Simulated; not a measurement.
# Tl4S4, PBE: a self-consistent calculation at fixed positions

Program: an electronic-structure code (development build), plane waves with its own PAW datasets. The cell is a known structure type with other elements put in, then strained and with its atoms displaced. It was generated, and needn't be a real material.

## Input

Lengths are in Å, energies in eV and positions fractional. Keys for the starting density, mixing and convergence are left out.

```yaml
crystal:
  lattice:
    - [-0.050241, 6.081162, -0.087784]
    - [5.943603, -0.050241, 0.004335]
    - [2.942312, 3.103939, -6.082092]
  atoms:
    - { symbol: Tl, position: [0.985923, 0.948589, 0.011162] }
    - { symbol: Tl, position: [0.74498, 0.238702, 0.518716] }
    - { symbol: Tl, position: [0.482136, 0.4689, 0.992104] }
    - { symbol: Tl, position: [0.242203, 0.74927, 0.524797] }
    - { symbol: S, position: [0.357358, 0.363151, 0.728214] }
    - { symbol: S, position: [0.68087, 0.130632, 0.231196] }
    - { symbol: S, position: [0.838915, 0.885733, 0.76071] }
    - { symbol: S, position: [0.088523, 0.61499, 0.273429] }
kpoints:
  mp_grid: { grid: [4, 4, 3], shift: [0.5, 0.5, 0.0] }
magnetization:
  spin_polarized: false
scf:
  occupations: { method: fermi_dirac }
  lower_state_search: "off"
hamiltonian:
  pseudopotentials: { kind: paw }
  xc: pbe
basis:
  ecutwfc: 420
```

## Result

- Free energy: -49384.1477 eV per cell, -6173.0185 eV per atom (its zero depends on the PAW datasets)
- Energy extrapolated to zero smearing: -49384.0846 eV per cell
- Valence electrons: 76
- k-points at the start of the run: 24
- Spin: not polarised

Electrons near each atom are the smooth valence density's integral over a sphere (radii in Å: Tl 1.40, S 1.32). The spheres may overlap, only waves up to 11 Å⁻¹ are summed, and the values aren't ionic charges.

| Atom | Electrons |
|---|---|
| Tl 1 | 11.39 |
| Tl 2 | 11.42 |
| Tl 3 | 11.32 |
| Tl 4 | 11.34 |
| S 5 | 5.37 |
| S 6 | 5.30 |
| S 7 | 5.39 |
| S 8 | 5.35 |

Long-wave Fourier components of the smooth valence density, as its integral over the cell times exp(-iG·r), in electrons:

| h k l | d, Å | Re | Im |
|---|---|---|---|
| 0 0 1 | 6.038 | -0.31 | 2.70 |
| 1 0 1 | 5.494 | 1.52 | -2.24 |
| 1 0 0 | 5.367 | 1.70 | 1.79 |
| 0 1 0 | 5.335 | 0.47 | 0.49 |
| 0 1 1 | 5.330 | 0.46 | 0.72 |
| 1 -1 0 | 4.285 | -0.14 | -1.05 |
| 1 1 1 | 4.215 | -0.97 | 5.21 |
| 1 -1 1 | 3.530 | 30.9 | 8.47 |
| 1 1 2 | 3.488 | 31.6 | -10.7 |
| 1 -1 -1 | 3.460 | 31.7 | -12.6 |
| 1 1 0 | 3.425 | 29.4 | 19.2 |
| 1 0 2 | 3.402 | -1.32 | -1.62 |
| 0 1 -1 | 3.335 | 0.12 | 0.99 |
| 0 1 2 | 3.331 | -1.10 | -0.78 |

This state isn't known to be the ground state.
